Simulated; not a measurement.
# O6Ba2MoCo, PBE +U: a self-consistent calculation at fixed positions

Program: an electronic-structure code (development build), plane waves with its own PAW datasets. The cell matches entry 4031513 of the Crystallography Open Database, at 0.975 times its volume per atom.

## Input

Lengths are in Å, energies in eV and positions fractional. Keys for the starting density, mixing and convergence are left out.

```yaml
crystal:
  lattice:
    - [0.0, 4.00940606, 4.00940606]
    - [4.00940606, 0.0, 4.00940606]
    - [4.00940606, 4.00940606, 0.0]
  atoms:
    - { symbol: O, position: [0.7386, 0.2614, 0.2614], spin: 0.0 }
    - { symbol: O, position: [0.2614, 0.7386, 0.2614], spin: 0.0 }
    - { symbol: O, position: [0.2614, 0.7386, 0.7386], spin: 0.0 }
    - { symbol: O, position: [0.7386, 0.2614, 0.7386], spin: 0.0 }
    - { symbol: O, position: [0.2614, 0.2614, 0.7386], spin: 0.0 }
    - { symbol: O, position: [0.7386, 0.7386, 0.2614], spin: 0.0 }
    - { symbol: Ba, position: [0.25, 0.25, 0.25], spin: 0.0 }
    - { symbol: Ba, position: [0.75, 0.75, 0.75], spin: 0.0 }
    - { symbol: Mo, position: [0.5, 0.5, 0.5], spin: 2.0 }
    - { symbol: Co, position: [0.0, 0.0, 0.0], spin: -3.0 }
kpoints:
  mp_grid: { grid: [4, 4, 4], shift: [0.0, 0.0, 0.0] }
magnetization:
  spin_polarized: true
scf:
  occupations: { method: cold, width: 0.0138 }
hamiltonian:
  pseudopotentials: { kind: paw }
  xc: pbe
  hubbard:
    projectors: all-electron-ortho-atomic
    sites:
      - { species: Co, l: d, u: 1.92, j: 0.69 }
      - { species: Mo, l: d, u: 2.75, j: 0.57 }
basis:
  ecutwfc: 420
```

## Result

- Free energy: -25390.1655 eV per cell, -2539.0166 eV per atom (its zero depends on the PAW datasets)
- Energy extrapolated to zero smearing: -25390.1655 eV per cell
- Valence electrons: 87
- k-points at the start of the run: 36 (the crystal's symmetry wasn't imposed)
- Spin: collinear
- Total spin moment of the cell: about -3.0 μB

Electrons near each atom are the smooth valence density's integral over a sphere (radii in Å: O 0.95, Ba 1.40, Mo 1.40, Co 1.39). The spheres may overlap, only waves up to 11 Å⁻¹ are summed, and the values aren't ionic charges. The spin moments are the program's own, from other spheres that don't overlap.

| Atom | Electrons | Spin moment, μB |
|---|---|---|
| O 1 | 5.74 | -0.05 |
| O 2 | 5.74 | -0.05 |
| O 3 | 5.74 | -0.05 |
| O 4 | 5.74 | -0.05 |
| O 5 | 5.74 | -0.05 |
| O 6 | 5.74 | -0.05 |
| Ba 7 | 7.41 | 0.00 |
| Ba 8 | 7.41 | 0.00 |
| Mo 9 | 13.83 | -0.01 |
| Co 10 | 16.49 | -2.54 |

Long-wave Fourier components of the smooth valence density, as its integral over the cell times exp(-iG·r), in electrons:

| h k l | d, Å | Re | Im |
|---|---|---|---|
| 0 0 1 | 4.630 | 1.93 | 0.00 |
| 0 1 0 | 4.630 | 1.92 | 0.00 |
| 1 0 0 | 4.630 | 1.92 | 0.00 |
| 1 1 1 | 4.630 | 1.92 | 0.00 |
| 0 1 1 | 4.009 | 23.4 | 0.00 |
| 1 0 1 | 4.009 | 23.4 | 0.00 |
| 1 1 0 | 4.009 | 23.4 | 0.00 |
| 0 1 -1 | 2.835 | 16.8 | 0.00 |
| 1 0 -1 | 2.835 | 16.8 | 0.00 |
| 1 1 2 | 2.835 | 16.8 | 0.00 |
| 1 2 1 | 2.835 | 16.7 | 0.00 |
| 1 -1 0 | 2.835 | 16.7 | 0.00 |
| 2 1 1 | 2.835 | 16.7 | 0.00 |
| 0 1 2 | 2.418 | 5.79 | 0.00 |

This state isn't known to be the ground state.
